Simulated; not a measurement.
# YC2Ru, LDA with spin-orbit coupling: a self-consistent calculation at fixed positions

Program: an electronic-structure code (development build), plane waves with its own PAW datasets. The cell is a known structure type with other elements put in, then strained and with its atoms displaced. It was generated, and needn't be a real material.

## Input

Lengths are in Å, energies in eV and positions fractional. Keys for the starting density, mixing and convergence are left out.

```yaml
crystal:
  lattice:
    - [-3.665847, -0.022017, 0.027863]
    - [-0.037519, -2.369307, 3.15194]
    - [-0.009688, 2.331723, 3.123899]
  atoms:
    - { symbol: "Y", position: [0.000858, 0.998179, 0.997234] }
    - { symbol: C, position: [0.504309, 0.154487, 0.44625] }
    - { symbol: C, position: [0.486481, 0.445586, 0.152375] }
    - { symbol: Ru, position: [0.506845, 0.621282, 0.624493], spin: 2, spin_axis: [-0.00249, 0.59816, 0.80137] }
kpoints:
  mp_grid: { grid: [5, 5, 5], shift: [0.0, 0.0, 0.5] }
magnetization:
  noncollinear: true
  spin_orbit: true
scf:
  occupations: { method: gaussian, width: 0.0531 }
hamiltonian:
  pseudopotentials: { kind: paw_fr }
  xc: lda
basis:
  ecutwfc: 420
```

## Result

- Free energy: -9992.8055 eV per cell, -2498.2014 eV per atom (its zero depends on the PAW datasets)
- Energy extrapolated to zero smearing: -9992.8034 eV per cell
- Valence electrons: 35
- k-points at the start of the run: 125
- Spin: spinor wavefunctions, with every site's spin moment under 0.01 μB

Electrons near each atom are the smooth valence density's integral over a sphere (radii in Å: Y 1.40, C 1.06, Ru 1.40). The spheres may overlap, only waves up to 11 Å⁻¹ are summed, and the values aren't ionic charges.

| Atom | Electrons |
|---|---|
| Y 1 | 8.93 |
| C 2 | 4.24 |
| C 3 | 4.27 |
| Ru 4 | 15.69 |

Long-wave Fourier components of the smooth valence density, as its integral over the cell times exp(-iG·r), in electrons:

| h k l | d, Å | Re | Im |
|---|---|---|---|
| 0 1 0 | 3.784 | -2.80 | 4.81 |
| 0 0 1 | 3.741 | -2.62 | 5.03 |
| 1 0 0 | 3.665 | -10.3 | 0.29 |
| 0 1 1 | 3.138 | 1.75 | -7.12 |
| 1 1 0 | 2.657 | 11.1 | -3.57 |
| 1 0 -1 | 2.619 | 11.4 | 3.12 |
| 1 0 1 | 2.618 | 10.7 | -3.97 |
| 1 -1 0 | 2.608 | 11.4 | 3.31 |
| 1 1 1 | 2.401 | 6.94 | 5.67 |
| 1 -1 -1 | 2.366 | 6.02 | -5.44 |
| 0 1 -1 | 2.350 | 10.2 | 0.14 |
| 1 1 -1 | 1.989 | -2.32 | 0.10 |
| 1 -1 1 | 1.968 | -2.03 | 0.37 |
| 0 2 1 | 1.919 | 7.24 | 4.87 |

This state isn't known to be the ground state.
